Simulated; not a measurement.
# Pd2EuBaP2Zn2, r2SCAN: a self-consistent calculation at fixed positions

Program: an electronic-structure code (development build), plane waves with its own PAW datasets. The cell is a stack of two films. It was generated, and needn't be a real material.

## Input

Lengths are in Å, energies in eV and positions fractional. Keys for the starting density, mixing and convergence are left out.

```yaml
crystal:
  lattice:
    - [4.078648, 0.001267, -0.001216]
    - [-0.001267, -4.079564, 0.000783]
    - [-0.003556, -0.00229, 11.924905]
  atoms:
    - { symbol: Pd, position: [0.575842, 0.04606, 0.093252] }
    - { symbol: Pd, position: [0.029079, 0.556248, 0.098625] }
    - { symbol: Eu, position: [0.536864, 0.533855, 0.325033] }
    - { symbol: Ba, position: [0.346751, 0.416903, 0.793441] }
    - { symbol: P, position: [0.931161, 0.979944, 0.942695] }
    - { symbol: P, position: [0.90906, 0.956524, 0.651609] }
    - { symbol: Zn, position: [0.45088, 0.935392, 0.53042] }
    - { symbol: Zn, position: [0.895746, 0.426163, 0.540754] }
kpoints:
  mp_grid: { grid: [5, 5, 2], shift: [0.0, 0.0, 0.5] }
magnetization:
  spin_polarized: false
scf:
  occupations: { method: fermi_dirac }
  lower_state_search: standard
hamiltonian:
  pseudopotentials: { kind: paw }
  xc: r2scan
basis:
  ecutwfc: 500
```

## Result

- Free energy: -36880.2800 eV per cell, -4610.0350 eV per atom (its zero depends on the PAW datasets)
- Energy extrapolated to zero smearing: -36880.1514 eV per cell
- Valence electrons: 97
- k-points at the start of the run: 25
- Spin: not polarised

Electrons near each atom are the smooth valence density's integral over a sphere (radii in Å: Pd 1.40, Eu 1.40, Ba 1.40, P 1.39, Zn 1.40). The spheres may overlap, only waves up to 11 Å⁻¹ are summed, and the values aren't ionic charges.

| Atom | Electrons |
|---|---|
| Pd 1 | 17.20 |
| Pd 2 | 17.11 |
| Eu 3 | 14.63 |
| Ba 4 | 7.40 |
| P 5 | 4.39 |
| P 6 | 4.61 |
| Zn 7 | 11.28 |
| Zn 8 | 11.32 |

Long-wave Fourier components of the smooth valence density, as its integral over the cell times exp(-iG·r), in electrons:

| h k l | d, Å | Re | Im |
|---|---|---|---|
| 0 0 1 | 11.925 | 2.87 | -14.7 |
| 0 0 2 | 5.963 | 18.1 | -25.1 |
| 0 1 0 | 4.080 | -10.0 | 1.40 |
| 1 0 0 | 4.079 | -9.73 | 8.11 |
| 0 0 3 | 3.975 | -9.87 | -13.7 |
| 0 1 1 | 3.860 | 9.87 | 7.96 |
| 1 0 -1 | 3.860 | 1.96 | -10.8 |
| 0 1 -1 | 3.860 | 0.24 | -9.67 |
| 1 0 1 | 3.858 | 13.6 | 7.55 |
| 0 1 2 | 3.368 | 11.3 | -9.59 |
| 1 0 -2 | 3.367 | 1.48 | 17.3 |
| 0 1 -2 | 3.366 | 11.6 | 10.1 |
| 1 0 2 | 3.365 | 12.0 | -6.25 |
| 0 0 4 | 2.981 | -9.32 | -37.1 |

This state isn't known to be the ground state.
